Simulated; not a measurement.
# Cu2La2Se2O2, r2SCAN: a self-consistent calculation at fixed positions

Program: an electronic-structure code (development build), plane waves with its own PAW datasets. The cell matches entry 1532344 of the Crystallography Open Database, at 1.013 times its volume per atom.

## Input

Lengths are in Å, energies in eV and positions fractional. Keys for the starting density, mixing and convergence are left out.

```yaml
crystal:
  lattice:
    - [4.08441051, 0.0, 0.0]
    - [0.0, 4.08441051, 0.0]
    - [0.0, 0.0, 8.83490074]
  atoms:
    - { symbol: Cu, position: [0.25, 0.75, 0.5] }
    - { symbol: Cu, position: [0.75, 0.25, 0.5] }
    - { symbol: La, position: [0.25, 0.25, 0.1398] }
    - { symbol: La, position: [0.75, 0.75, 0.8602] }
    - { symbol: Se, position: [0.25, 0.25, 0.6698] }
    - { symbol: Se, position: [0.75, 0.75, 0.3302] }
    - { symbol: O, position: [0.25, 0.75, 0.0] }
    - { symbol: O, position: [0.75, 0.25, 0.0] }
kpoints:
  mp_grid: { grid: [5, 5, 2], shift: [0.5, 0.5, 0.5] }
magnetization:
  spin_polarized: false
scf:
  occupations: { method: fermi_dirac }
hamiltonian:
  pseudopotentials: { kind: paw }
  xc: r2scan
basis:
  ecutwfc: 500
```

## Result

- Free energy: -37897.8192 eV per cell, -4737.2274 eV per atom (its zero depends on the PAW datasets)
- Energy extrapolated to zero smearing: -37897.8192 eV per cell
- Valence electrons: 104
- k-points at the start of the run: 6
- Spin: not polarised

Electrons near each atom are the smooth valence density's integral over a sphere (radii in Å: Cu 1.40, La 1.40, Se 1.40, O 0.95). The spheres may overlap, only waves up to 11 Å⁻¹ are summed, and the values aren't ionic charges.

| Atom | Electrons |
|---|---|
| Cu 1 | 18.46 |
| Cu 2 | 18.46 |
| La 3 | 8.25 |
| La 4 | 8.25 |
| Se 5 | 15.21 |
| Se 6 | 15.21 |
| O 7 | 5.75 |
| O 8 | 5.75 |

Long-wave Fourier components of the smooth valence density, as its integral over the cell times exp(-iG·r), in electrons:

| h k l | d, Å | Re | Im |
|---|---|---|---|
| 0 0 1 | 8.835 | -27.4 | 0.00 |
| 0 0 2 | 4.418 | 27.6 | 0.00 |
| 0 1 1 | 3.707 | 13.3 | 0.00 |
| 0 1 -1 | 3.707 | -13.3 | 0.00 |
| 1 0 1 | 3.707 | 13.3 | 0.00 |
| 1 0 -1 | 3.707 | -13.3 | 0.00 |
| 0 1 2 | 2.999 | -26.3 | 0.00 |
| 0 1 -2 | 2.999 | 26.3 | 0.00 |
| 1 0 2 | 2.999 | -26.3 | 0.00 |
| 1 0 -2 | 2.999 | 26.3 | 0.00 |
| 0 0 3 | 2.945 | -5.21 | 0.00 |
| 1 1 0 | 2.888 | 8.87 | 0.00 |
| 1 -1 0 | 2.888 | -8.87 | 0.00 |
| 1 1 1 | 2.745 | -13.9 | 0.00 |

This state isn't known to be the ground state.
